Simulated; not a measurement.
# SrO2, a composed functional: a self-consistent calculation at fixed positions

Program: an electronic-structure code (development build), plane waves with its own PAW datasets. The system is an isolated atom, molecule or cluster in a periodic box.

## Input

Lengths are in Å, energies in eV and positions fractional. Keys for the starting density, mixing and convergence are left out.

```yaml
crystal:
  lattice:
    - [15.059785, 0.0, 0.0]
    - [0.0, 15.059785, 0.0]
    - [0.0, 0.0, 15.059785]
  atoms:
    - { symbol: Sr, position: [0.5, 0.5, 0.5] }
    - { symbol: O, position: [0.374725131, 0.5, 0.393965621] }
    - { symbol: O, position: [0.625274869, 0.5, 0.393965621] }
kpoints:
  mp_grid: { grid: [1, 1, 1], shift: [0.0, 0.0, 0.0] }
magnetization:
  spin_polarized: false
scf:
  occupations: { method: fermi_dirac }
  lower_state_search: "off"
hamiltonian:
  pseudopotentials: { kind: paw }
  xc: { exchange: pbe, correlation: lyp }
total_charge: 1
basis:
  ecutwfc: 420
```

## Result

- Free energy: -4666.3812 eV per cell, -1555.4604 eV per atom (its zero depends on the PAW datasets)
- Energy extrapolated to zero smearing: -4666.0824 eV per cell
- Valence electrons: 21
- k-points at the start of the run: 1
- Spin: not polarised

Electrons near each atom are the smooth valence density's integral over a sphere (radii in Å: Sr 1.40, O 0.95). The spheres may overlap, only waves up to 11 Å⁻¹ are summed, and the values aren't ionic charges.

| Atom | Electrons |
|---|---|
| Sr 1 | 7.90 |
| O 2 | 5.15 |
| O 3 | 5.15 |

Long-wave Fourier components of the smooth valence density, as its integral over the cell times exp(-iG·r), in electrons:

| h k l | d, Å | Re | Im |
|---|---|---|---|
| 0 0 1 | 15.060 | -18.0 | -7.64 |
| 0 1 0 | 15.060 | -20.6 | 0.00 |
| 1 0 0 | 15.060 | -17.0 | 0.00 |
| 0 1 1 | 10.649 | 17.6 | 7.51 |
| 0 1 -1 | 10.649 | 17.6 | -7.51 |
| 1 0 1 | 10.649 | 14.8 | 5.33 |
| 1 0 -1 | 10.649 | 14.8 | -5.33 |
| 1 1 0 | 10.649 | 16.7 | 0.00 |
| 1 -1 0 | 10.649 | 16.7 | 0.00 |
| 1 1 1 | 8.695 | -14.5 | -5.24 |
| 1 1 -1 | 8.695 | -14.5 | 5.24 |
| 1 -1 1 | 8.695 | -14.5 | -5.24 |
| 1 -1 -1 | 8.695 | -14.5 | 5.24 |
| 0 0 2 | 7.530 | 10.5 | 11.5 |

This state isn't known to be the ground state.
